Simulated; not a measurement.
# YFeO2, LDA with spin-orbit coupling: a self-consistent calculation at fixed positions

Program: an electronic-structure code (development build), plane waves with its own PAW datasets. The cell is a known structure type with other elements put in, then strained and with its atoms displaced. It was generated, and needn't be a real material.

## Input

Lengths are in Å, energies in eV and positions fractional. Keys for the starting density, mixing and convergence are left out.

```yaml
crystal:
  lattice:
    - [3.973248, 0.023372, 0.011081]
    - [0.023372, 3.954651, 0.0264]
    - [0.009553, 0.02276, 3.344604]
  atoms:
    - { symbol: "Y", position: [0.481904, 0.50123, 0.512961] }
    - { symbol: Fe, position: [0.020493, 0.016481, 0.979595], spin: 4, spin_axis: [-0.8831, 0.16647, 0.43866] }
    - { symbol: O, position: [0.545946, 0.021308, 0.875297] }
    - { symbol: O, position: [0.033468, 0.444339, 0.012618] }
kpoints:
  mp_grid: { grid: [5, 5, 5], shift: [0.0, 0.0, 0.0] }
magnetization:
  noncollinear: true
  spin_orbit: true
scf:
  occupations: { method: methfessel_paxton, width: 0.054 }
hamiltonian:
  pseudopotentials: { kind: paw_fr }
  xc: lda
basis:
  ecutwfc: 420
```

## Result

- Free energy: -9279.3566 eV per cell, -2319.8391 eV per atom (its zero depends on the PAW datasets)
- Energy extrapolated to zero smearing: -9279.3566 eV per cell
- Valence electrons: 39
- k-points at the start of the run: 125
- Spin: spinor wavefunctions
- Total spin moment of the cell: about (-2.0, -0.2, -0.1) μB

Electrons near each atom are the smooth valence density's integral over a sphere (radii in Å: Y 1.40, Fe 1.40, O 0.95). The spheres may overlap, only waves up to 11 Å⁻¹ are summed, and the values aren't ionic charges. The spin moments are the program's own, under a smooth weight round each atom that overlaps its neighbours', so an atom can show some of a neighbour's spin and they needn't add up to the total.

| Atom | Electrons | Spin moment (x, y, z), μB |
|---|---|---|
| Y 1 | 8.88 | 0.06, 0.01, 0.00 |
| Fe 2 | 16.49 | -1.94, -0.20, -0.11 |
| O 3 | 5.65 | -0.17, -0.02, -0.01 |
| O 4 | 5.72 | -0.31, -0.03, -0.02 |

Long-wave Fourier components of the smooth valence density, as its integral over the cell times exp(-iG·r), in electrons:

| h k l | d, Å | Re | Im |
|---|---|---|---|
| 1 0 0 | 3.973 | 6.22 | -2.11 |
| 0 1 0 | 3.954 | 6.45 | -3.71 |
| 0 0 1 | 3.344 | 14.1 | 5.00 |
| 1 1 0 | 2.819 | 7.48 | -0.84 |
| 1 -1 0 | 2.786 | 7.95 | 3.20 |
| 0 1 1 | 2.571 | 13.9 | 1.17 |
| 1 0 1 | 2.566 | 14.9 | -2.91 |
| 1 0 -1 | 2.552 | 16.1 | 1.22 |
| 0 1 -1 | 2.537 | 12.9 | -6.79 |
| 1 1 1 | 2.170 | -0.74 | -2.42 |
| 1 -1 -1 | 2.147 | 0.82 | 2.18 |
| 1 1 -1 | 2.141 | 0.82 | -1.41 |
| 1 -1 1 | 2.135 | 0.41 | 0.85 |
| 2 0 0 | 1.986 | 16.0 | -4.36 |

This state isn't known to be the ground state.
